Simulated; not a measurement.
# H2Sn2Ga2Ca2Cu5Ho, PBE: a self-consistent calculation at fixed positions

Program: an electronic-structure code (development build), plane waves with its own PAW datasets. The cell is a stack of two films. It was generated, and needn't be a real material.

## Input

Lengths are in Å, energies in eV and positions fractional. Keys for the starting density, mixing and convergence are left out.

```yaml
crystal:
  lattice:
    - [4.557052, 0.001869, -0.014353]
    - [2.276403, -5.198081, 0.008977]
    - [-0.033285, -0.032988, 10.595262]
  atoms:
    - { symbol: H, position: [0.900195, 0.363132, 0.060189] }
    - { symbol: H, position: [0.636234, 0.996732, 0.341533] }
    - { symbol: Sn, position: [0.223657, 0.823397, 0.104852] }
    - { symbol: Sn, position: [0.906988, 0.460825, 0.409958] }
    - { symbol: Ga, position: [0.714161, 0.779189, 0.219879] }
    - { symbol: Ga, position: [0.39807, 0.444693, 0.532564] }
    - { symbol: Ca, position: [0.453235, 0.300407, 0.188232] }
    - { symbol: Ca, position: [0.164857, 0.971722, 0.474933] }
    - { symbol: Cu, position: [0.660315, 0.108229, 0.705185] }
    - { symbol: Cu, position: [0.19487, 0.58349, 0.855826] }
    - { symbol: Cu, position: [0.988359, 0.400076, 0.675193] }
    - { symbol: Cu, position: [0.690982, 0.579875, 0.852616] }
    - { symbol: Cu, position: [0.175441, 0.071132, 0.835185] }
    - { symbol: Ho, position: [0.74232, 0.112403, 0.967159] }
kpoints:
  mp_grid: { grid: [4, 4, 2], shift: [0.0, 0.5, 0.5] }
magnetization:
  spin_polarized: false
scf:
  occupations: { method: fermi_dirac }
  lower_state_search: "off"
hamiltonian:
  pseudopotentials: { kind: paw }
  xc: pbe
basis:
  ecutwfc: 420
```

## Result

- Free energy: -67719.1187 eV per cell, -4837.0799 eV per atom (its zero depends on the PAW datasets)
- Energy extrapolated to zero smearing: -67718.7326 eV per cell
- Valence electrons: 192
- k-points at the start of the run: 16
- Spin: not polarised

Electrons near each atom are the smooth valence density's integral over a sphere (radii in Å: H 0.66, Sn 1.40, Ga 1.40, Ca 1.40, Cu 1.40, Ho 1.40). The spheres may overlap, only waves up to 11 Å⁻¹ are summed, and the values aren't ionic charges.

| Atom | Electrons |
|---|---|
| H 1 | 0.60 |
| H 2 | 0.65 |
| Sn 3 | 12.54 |
| Sn 4 | 12.54 |
| Ga 5 | 12.32 |
| Ga 6 | 12.12 |
| Ca 7 | 8.65 |
| Ca 8 | 8.55 |
| Cu 9 | 18.32 |
| Cu 10 | 18.49 |
| Cu 11 | 18.55 |
| Cu 12 | 18.53 |
| Cu 13 | 18.55 |
| Ho 14 | 19.34 |

Long-wave Fourier components of the smooth valence density, as its integral over the cell times exp(-iG·r), in electrons:

| h k l | d, Å | Re | Im |
|---|---|---|---|
| 0 0 1 | 10.595 | 22.2 | 47.5 |
| 0 0 2 | 5.298 | -16.0 | 20.1 |
| 0 1 0 | 5.199 | -10.6 | -15.1 |
| 0 1 1 | 4.679 | 42.9 | 6.01 |
| 0 1 -1 | 4.656 | -4.44 | 22.0 |
| 1 0 0 | 4.175 | 10.4 | 9.14 |
| 1 1 0 | 4.173 | 2.87 | 1.32 |
| 1 0 -1 | 3.895 | -5.90 | -8.36 |
| 1 1 -1 | 3.887 | 13.6 | 3.97 |
| 1 1 1 | 3.878 | 20.0 | 8.73 |
| 1 0 1 | 3.873 | -3.94 | 16.8 |
| 0 1 2 | 3.722 | -8.42 | -12.8 |
| 0 1 -2 | 3.699 | 11.9 | 8.47 |
| 0 0 3 | 3.532 | -31.3 | 3.26 |

This state isn't known to be the ground state.
